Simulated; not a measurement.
# F12K2Tl4Mo2, a composed functional: a self-consistent calculation at fixed positions

Program: an electronic-structure code (development build), plane waves with its own PAW datasets. The cell is disordered. It was generated, and needn't be a real material.

## Input

Lengths are in Å, energies in eV and positions fractional. Keys for the starting density, mixing and convergence are left out.

```yaml
crystal:
  lattice:
    - [5.452967, 0.034271, 4.999451]
    - [0.369663, 8.173913, -0.4606]
    - [-1.766644, -0.169674, 6.660403]
  atoms:
    - { symbol: F, position: [0.233849, 0.598492, 0.598544] }
    - { symbol: F, position: [0.878558, 0.233896, 0.393914] }
    - { symbol: F, position: [0.139091, 0.166193, 0.085143] }
    - { symbol: F, position: [0.902507, 0.914524, 0.662286] }
    - { symbol: F, position: [0.354248, 0.745084, 0.905752] }
    - { symbol: F, position: [0.518954, 0.870972, 0.025572] }
    - { symbol: F, position: [0.510478, 0.014482, 0.831407] }
    - { symbol: F, position: [0.067591, 0.070562, 0.422488] }
    - { symbol: F, position: [0.10306, 0.053596, 0.672538] }
    - { symbol: F, position: [0.441603, 0.233598, 0.955945] }
    - { symbol: F, position: [0.751925, 0.10224, 0.62654] }
    - { symbol: F, position: [0.110329, 0.98267, 0.920652] }
    - { symbol: K, position: [0.000421, 0.477057, 0.020628] }
    - { symbol: K, position: [0.737204, 0.561865, 0.66107] }
    - { symbol: Tl, position: [0.460638, 0.237037, 0.590198] }
    - { symbol: Tl, position: [0.40314, 0.864702, 0.574399] }
    - { symbol: Tl, position: [0.206071, 0.724682, 0.300253] }
    - { symbol: Tl, position: [0.856577, 0.910809, 0.287187] }
    - { symbol: Mo, position: [0.733869, 0.119794, 0.005308] }
    - { symbol: Mo, position: [0.219623, 0.350034, 0.350449] }
kpoints:
  mp_grid: { grid: [3, 3, 3], shift: [0.0, 0.0, 0.0] }
magnetization:
  spin_polarized: false
scf:
  occupations: { method: fermi_dirac, width: 0.0965 }
  lower_state_search: "off"
hamiltonian:
  pseudopotentials: { kind: paw }
  xc: { exchange: rpw86, correlation: lyp }
basis:
  ecutwfc: 420
```

## Result

- Free energy: -68922.6074 eV per cell, -3446.1304 eV per atom (its zero depends on the PAW datasets)
- Energy extrapolated to zero smearing: -68922.2336 eV per cell
- Valence electrons: 182
- k-points at the start of the run: 14
- Spin: not polarised

Electrons near each atom are the smooth valence density's integral over a sphere (radii in Å: F 0.96, K 1.40, Tl 1.40, Mo 1.40). The spheres may overlap, only waves up to 11 Å⁻¹ are summed, and the values aren't ionic charges.

| Atom | Electrons |
|---|---|
| F 1 | 6.64 |
| F 2 | 6.61 |
| F 3 | 6.59 |
| F 4 | 6.63 |
| F 5 | 6.65 |
| F 6 | 6.57 |
| F 7 | 6.61 |
| F 8 | 6.60 |
| F 9 | 6.59 |
| F 10 | 6.61 |
| F 11 | 6.63 |
| F 12 | 6.61 |
| K 13 | 7.81 |
| K 14 | 7.79 |
| Tl 15 | 11.15 |
| Tl 16 | 11.20 |
| Tl 17 | 11.17 |
| Tl 18 | 11.20 |
| Mo 19 | 11.87 |
| Mo 20 | 11.97 |

Long-wave Fourier components of the smooth valence density, as its integral over the cell times exp(-iG·r), in electrons:

| h k l | d, Å | Re | Im |
|---|---|---|---|
| 0 1 0 | 8.152 | 44.5 | -11.3 |
| 1 0 0 | 6.546 | 6.37 | -17.7 |
| 1 0 1 | 6.085 | -15.5 | -17.6 |
| 0 0 1 | 6.074 | -10.8 | 8.31 |
| 1 1 0 | 5.227 | 10.1 | 11.2 |
| 0 1 -1 | 5.128 | 8.78 | -12.4 |
| 1 -1 1 | 5.018 | 3.97 | -7.75 |
| 1 -1 0 | 4.990 | -8.78 | 17.9 |
| 1 1 1 | 4.746 | -4.60 | -3.73 |
| 0 1 1 | 4.649 | 2.95 | 9.62 |
| 0 2 0 | 4.076 | -1.01 | -6.81 |
| 2 0 1 | 3.687 | 8.37 | 0.45 |
| 1 0 -1 | 3.679 | -1.69 | 26.0 |
| 0 2 -1 | 3.557 | -10.2 | -22.8 |

This state isn't known to be the ground state.
